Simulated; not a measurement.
# Ag4S6Ge2, PBE: a self-consistent calculation at fixed positions

Program: an electronic-structure code (development build), plane waves with its own PAW datasets. The cell is a slab in vacuum. It was generated, and needn't be a real material.

## Input

Lengths are in Å, energies in eV and positions fractional. Keys for the starting density, mixing and convergence are left out.

```yaml
crystal:
  lattice:
    - [6.848988, 0.0, 0.0]
    - [-3.566111, -8.69099, 0.0]
    - [0.0, 0.0, 16.963483]
  atoms:
    - { symbol: Ag, position: [0.156594, 0.726581, 0.157553] }
    - { symbol: Ag, position: [0.122458, 0.277259, 0.123381] }
    - { symbol: Ag, position: [0.781426, 0.887511, 0.087241] }
    - { symbol: Ag, position: [0.514716, 0.126299, 0.216431] }
    - { symbol: S, position: [0.483723, 0.367648, 0.174568] }
    - { symbol: S, position: [0.86702, 0.804051, 0.214301] }
    - { symbol: S, position: [0.003735, 0.499217, 0.053016] }
    - { symbol: S, position: [0.070887, 0.064366, 0.01445] }
    - { symbol: S, position: [0.876845, 0.128035, 0.240395] }
    - { symbol: S, position: [0.428048, 0.924714, 0.092429] }
    - { symbol: Ge, position: [0.609413, 0.578941, 0.241068] }
    - { symbol: Ge, position: [0.662411, 0.423524, 0.060748] }
kpoints:
  mp_grid: { grid: [3, 2, 1], shift: [0.5, 0.5, 0.0] }
magnetization:
  spin_polarized: false
scf:
  occupations: { method: fermi_dirac }
  lower_state_search: "off"
hamiltonian:
  pseudopotentials: { kind: paw }
  xc: pbe
basis:
  ecutwfc: 420
```

## Result

- Free energy: -44358.9304 eV per cell, -3696.5775 eV per atom (its zero depends on the PAW datasets)
- Energy extrapolated to zero smearing: -44358.6864 eV per cell
- Valence electrons: 140
- k-points at the start of the run: 3
- Spin: not polarised

Electrons near each atom are the smooth valence density's integral over a sphere (radii in Å: Ag 1.40, S 1.32, Ge 1.40). The spheres may overlap, only waves up to 11 Å⁻¹ are summed, and the values aren't ionic charges.

| Atom | Electrons |
|---|---|
| Ag 1 | 18.01 |
| Ag 2 | 17.93 |
| Ag 3 | 18.01 |
| Ag 4 | 17.93 |
| S 5 | 5.57 |
| S 6 | 5.28 |
| S 7 | 5.25 |
| S 8 | 5.03 |
| S 9 | 5.03 |
| S 10 | 5.12 |
| Ge 11 | 12.92 |
| Ge 12 | 12.89 |

Long-wave Fourier components of the smooth valence density, as the integral over the cell of the density times exp(-iG·r), in electrons:

| h k l | d, Å | Re | Im |
|---|---|---|---|
| 0 0 1 | 16.963 | 77.7 | -97.9 |
| 0 1 0 | 8.691 | 3.84 | -3.44 |
| 0 0 2 | 8.482 | -20.0 | -84.6 |
| 0 1 1 | 7.735 | 0.72 | -4.71 |
| 0 1 -1 | 7.735 | 3.36 | 0.94 |
| 1 -1 0 | 6.407 | 10.9 | -8.52 |
| 1 0 0 | 6.336 | -0.93 | 13.1 |
| 0 1 2 | 6.070 | -1.21 | -3.11 |
| 0 1 -2 | 6.070 | -2.33 | 2.06 |
| 1 -1 1 | 5.994 | -0.75 | -4.91 |
| 1 -1 -1 | 5.994 | 15.2 | 3.77 |
| 1 0 1 | 5.936 | 17.8 | 13.5 |
| 1 0 -1 | 5.936 | 3.57 | -3.02 |
| 0 0 3 | 5.654 | -38.1 | -18.1 |

This state isn't known to be the ground state.
